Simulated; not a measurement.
# Cs2O4H6, r2SCAN with spin-orbit coupling: a self-consistent calculation at fixed positions

Program: an electronic-structure code (development build), plane waves with its own PAW datasets. The cell is strained, with displaced atoms. It was generated, and needn't be a real material.

## Input

Lengths are in Å, energies in eV and positions fractional. Keys for the starting density, mixing and convergence are left out.

```yaml
crystal:
  lattice:
    - [-0.050032, 4.49733, 0.103612]
    - [4.386569, -0.050032, -0.019094]
    - [2.201972, 2.040766, -7.775944]
  atoms:
    - { symbol: Cs, position: [0.866625, 0.116588, 0.741791] }
    - { symbol: Cs, position: [0.112389, 0.884734, 0.247125] }
    - { symbol: O, position: [0.702804, 0.448782, 0.089621] }
    - { symbol: O, position: [0.459199, 0.698157, 0.587999] }
    - { symbol: O, position: [0.289734, 0.544733, 0.919032] }
    - { symbol: O, position: [0.54802, 0.309717, 0.415991] }
    - { symbol: H, position: [0.616, 0.374743, 0.251418] }
    - { symbol: H, position: [0.370485, 0.639664, 0.741072] }
    - { symbol: H, position: [0.495579, 0.500695, 0.003135] }
    - { symbol: H, position: [0.506134, 0.998306, 0.497172] }
    - { symbol: H, position: [0.995936, 0.504546, 0.997244] }
    - { symbol: H, position: [0.502525, 0.497795, 0.501235] }
kpoints:
  mp_grid: { grid: [4, 4, 3], shift: [0.0, 0.5, 0.0] }
magnetization:
  noncollinear: true
  spin_orbit: true
scf:
  occupations: { method: fermi_dirac }
hamiltonian:
  pseudopotentials: { kind: paw_fr }
  xc: r2scan
basis:
  ecutwfc: 500
```

## Result

- Free energy: -13719.1182 eV per cell, -1143.2599 eV per atom (its zero depends on the PAW datasets)
- Energy extrapolated to zero smearing: -13719.1182 eV per cell
- Valence electrons: 48
- k-points at the start of the run: 24
- Spin: spinor wavefunctions, with every site's spin moment under 0.01 μB

Electrons near each atom are the smooth valence density's integral over a sphere (radii in Å: Cs 1.40, O 0.95, H 0.66). The spheres may overlap, only waves up to 11 Å⁻¹ are summed, and the values aren't ionic charges.

| Atom | Electrons |
|---|---|
| Cs 1 | 6.68 |
| Cs 2 | 6.69 |
| O 3 | 5.75 |
| O 4 | 5.79 |
| O 5 | 5.73 |
| O 6 | 5.78 |
| H 7 | 0.70 |
| H 8 | 0.70 |
| H 9 | 0.70 |
| H 10 | 0.63 |
| H 11 | 0.62 |
| H 12 | 0.76 |

Long-wave Fourier components of the smooth valence density, as its integral over the cell times exp(-iG·r), in electrons:

| h k l | d, Å | Re | Im |
|---|---|---|---|
| 0 0 1 | 7.812 | -0.23 | -0.18 |
| 1 0 0 | 4.372 | -8.28 | 0.63 |
| 1 0 1 | 4.266 | 8.38 | -1.05 |
| 0 1 1 | 4.231 | -8.24 | 0.39 |
| 0 1 0 | 4.214 | -8.72 | -0.11 |
| 0 0 2 | 3.906 | 2.20 | -1.07 |
| 1 0 -1 | 3.482 | 5.21 | -0.34 |
| 0 1 2 | 3.368 | -6.39 | -0.43 |
| 0 1 -1 | 3.342 | -4.09 | -0.23 |
| 1 0 2 | 3.327 | -5.02 | -0.45 |
| 1 -1 0 | 3.174 | 0.82 | 0.03 |
| 1 1 1 | 3.104 | -0.82 | 0.01 |
| 1 -1 -1 | 2.981 | 15.4 | 0.46 |
| 1 1 0 | 2.911 | 16.7 | 0.33 |

This state isn't known to be the ground state.
